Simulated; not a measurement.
# SrTe, a composed functional: a self-consistent calculation at fixed positions

Program: an electronic-structure code (development build), plane waves with its own PAW datasets. The cell is a known structure type with other elements put in, at an estimated volume, with no exact symmetry. It was generated, and needn't be a real material.

## Input

Lengths are in Å, energies in eV and positions fractional. Keys for the starting density, mixing and convergence are left out.

```yaml
crystal:
  lattice:
    - [-0.08166366, 3.26803609, 3.35844334]
    - [3.1734561, 0.06692403, 3.20985566]
    - [3.22693565, 3.17292695, 0.01344548]
  atoms:
    - { symbol: Sr, position: [0.980735, 0.034023, 0.954435] }
    - { symbol: Te, position: [0.54677, 0.48446, 0.480294] }
kpoints:
  mp_grid: { grid: [5, 5, 5], shift: [0.5, 0.0, 0.5] }
magnetization:
  spin_polarized: false
scf:
  occupations: { method: fermi_dirac }
  lower_state_search: "off"
hamiltonian:
  pseudopotentials: { kind: paw }
  xc: { exchange: r2scan, correlation: pbe }
basis:
  ecutwfc: 500
```

## Result

- Free energy: -10553.0027 eV per cell, -5276.5013 eV per atom (its zero depends on the PAW datasets)
- Energy extrapolated to zero smearing: -10553.0027 eV per cell
- Valence electrons: 26
- k-points at the start of the run: 63
- Spin: not polarised

Electrons near each atom are the smooth valence density's integral over a sphere (radii in Å: Sr 1.40, Te 1.40). The spheres may overlap, only waves up to 11 Å⁻¹ are summed, and the values aren't ionic charges.

| Atom | Electrons |
|---|---|
| Sr 1 | 8.07 |
| Te 2 | 14.33 |

Long-wave Fourier components of the smooth valence density, as its integral over the cell times exp(-iG·r), in electrons:

| h k l | d, Å | Re | Im |
|---|---|---|---|
| 1 0 0 | 3.859 | -5.11 | 4.06 |
| 1 1 1 | 3.734 | -5.54 | 1.93 |
| 0 0 1 | 3.710 | -5.59 | 0.24 |
| 0 1 0 | 3.632 | -5.45 | -2.28 |
| 1 1 0 | 3.272 | 15.1 | -2.47 |
| 0 1 1 | 3.239 | 14.9 | 2.59 |
| 1 0 1 | 3.184 | 14.3 | 0.23 |
| 1 0 -1 | 2.351 | 9.87 | -3.49 |
| 2 1 1 | 2.341 | 9.82 | -1.60 |
| 1 -1 0 | 2.279 | 9.37 | -1.67 |
| 1 1 2 | 2.262 | 9.61 | 1.75 |
| 1 2 1 | 2.256 | 9.94 | 0.11 |
| 0 1 -1 | 2.227 | 9.38 | -1.58 |
| 2 1 0 | 2.019 | -2.84 | 2.89 |

This state isn't known to be the ground state.
